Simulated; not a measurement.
# S8Lu4Cd2, a composed functional: a self-consistent calculation at fixed positions

Program: an electronic-structure code (development build), plane waves with its own PAW datasets. The cell is strained, with displaced atoms. It was generated, and needn't be a real material.

## Input

Lengths are in Å, energies in eV and positions fractional. Keys for the starting density, mixing and convergence are left out.

```yaml
crystal:
  lattice:
    - [-0.030003, 5.497521, 5.543494]
    - [5.456785, 0.040832, 5.47266]
    - [5.46306, 5.432962, 0.034557]
  atoms:
    - { symbol: S, position: [0.387655, 0.412273, 0.39631] }
    - { symbol: S, position: [0.386334, 0.876153, 0.861595] }
    - { symbol: S, position: [0.353464, 0.396485, 0.87907] }
    - { symbol: S, position: [0.858642, 0.387112, 0.879598] }
    - { symbol: S, position: [0.876335, 0.386909, 0.360937] }
    - { symbol: S, position: [0.853116, 0.864432, 0.876589] }
    - { symbol: S, position: [0.390383, 0.873478, 0.376062] }
    - { symbol: S, position: [0.874301, 0.846668, 0.391363] }
    - { symbol: Lu, position: [0.633585, 0.639681, 0.588991] }
    - { symbol: Lu, position: [0.140451, 0.628015, 0.614371] }
    - { symbol: Lu, position: [0.666931, 0.588009, 0.129897] }
    - { symbol: Lu, position: [0.633468, 0.133947, 0.596697] }
    - { symbol: Cd, position: [0.986726, 0.999278, 0.011087] }
    - { symbol: Cd, position: [0.253682, 0.236535, 0.225642] }
kpoints:
  mp_grid: { grid: [3, 3, 3], shift: [0.5, 0.5, 0.0] }
magnetization:
  spin_polarized: false
scf:
  occupations: { method: cold, width: 0.0102 }
  lower_state_search: "off"
hamiltonian:
  pseudopotentials: { kind: paw }
  xc: { exchange: { slater: 0.25, rpbe: 0.75 }, correlation: lda }
basis:
  ecutwfc: 420
```

## Result

- Free energy: -82804.3898 eV per cell, -5914.5993 eV per atom (its zero depends on the PAW datasets)
- Energy extrapolated to zero smearing: -82804.3898 eV per cell
- Valence electrons: 188
- k-points at the start of the run: 14
- Spin: not polarised

Electrons near each atom are the smooth valence density's integral over a sphere (radii in Å: S 1.32, Lu 1.40, Cd 1.40). The spheres may overlap, only waves up to 11 Å⁻¹ are summed, and the values aren't ionic charges.

| Atom | Electrons |
|---|---|
| S 1 | 5.65 |
| S 2 | 5.39 |
| S 3 | 5.59 |
| S 4 | 5.52 |
| S 5 | 5.63 |
| S 6 | 5.50 |
| S 7 | 5.59 |
| S 8 | 5.60 |
| Lu 9 | 22.96 |
| Lu 10 | 22.97 |
| Lu 11 | 23.09 |
| Lu 12 | 22.87 |
| Cd 13 | 18.84 |
| Cd 14 | 19.04 |

Long-wave Fourier components of the smooth valence density, as its integral over the cell times exp(-iG·r), in electrons:

| h k l | d, Å | Re | Im |
|---|---|---|---|
| 1 0 0 | 6.380 | -10.8 | 20.3 |
| 1 1 1 | 6.334 | -21.3 | -13.2 |
| 0 0 1 | 6.280 | -18.6 | 4.95 |
| 0 1 0 | 6.271 | -17.2 | 13.6 |
| 1 1 0 | 5.490 | -0.43 | -0.01 |
| 0 1 1 | 5.475 | -2.44 | -5.75 |
| 1 0 1 | 5.444 | 14.6 | -2.52 |
| 2 1 1 | 3.903 | 30.3 | 2.27 |
| 1 0 -1 | 3.889 | 29.9 | -1.67 |
| 1 -1 0 | 3.869 | 28.2 | -6.59 |
| 1 2 1 | 3.864 | 30.6 | 9.07 |
| 1 1 2 | 3.852 | 30.7 | 7.66 |
| 0 1 -1 | 3.829 | 30.8 | -9.83 |
| 2 1 0 | 3.332 | 44.4 | 33.7 |

This state isn't known to be the ground state.
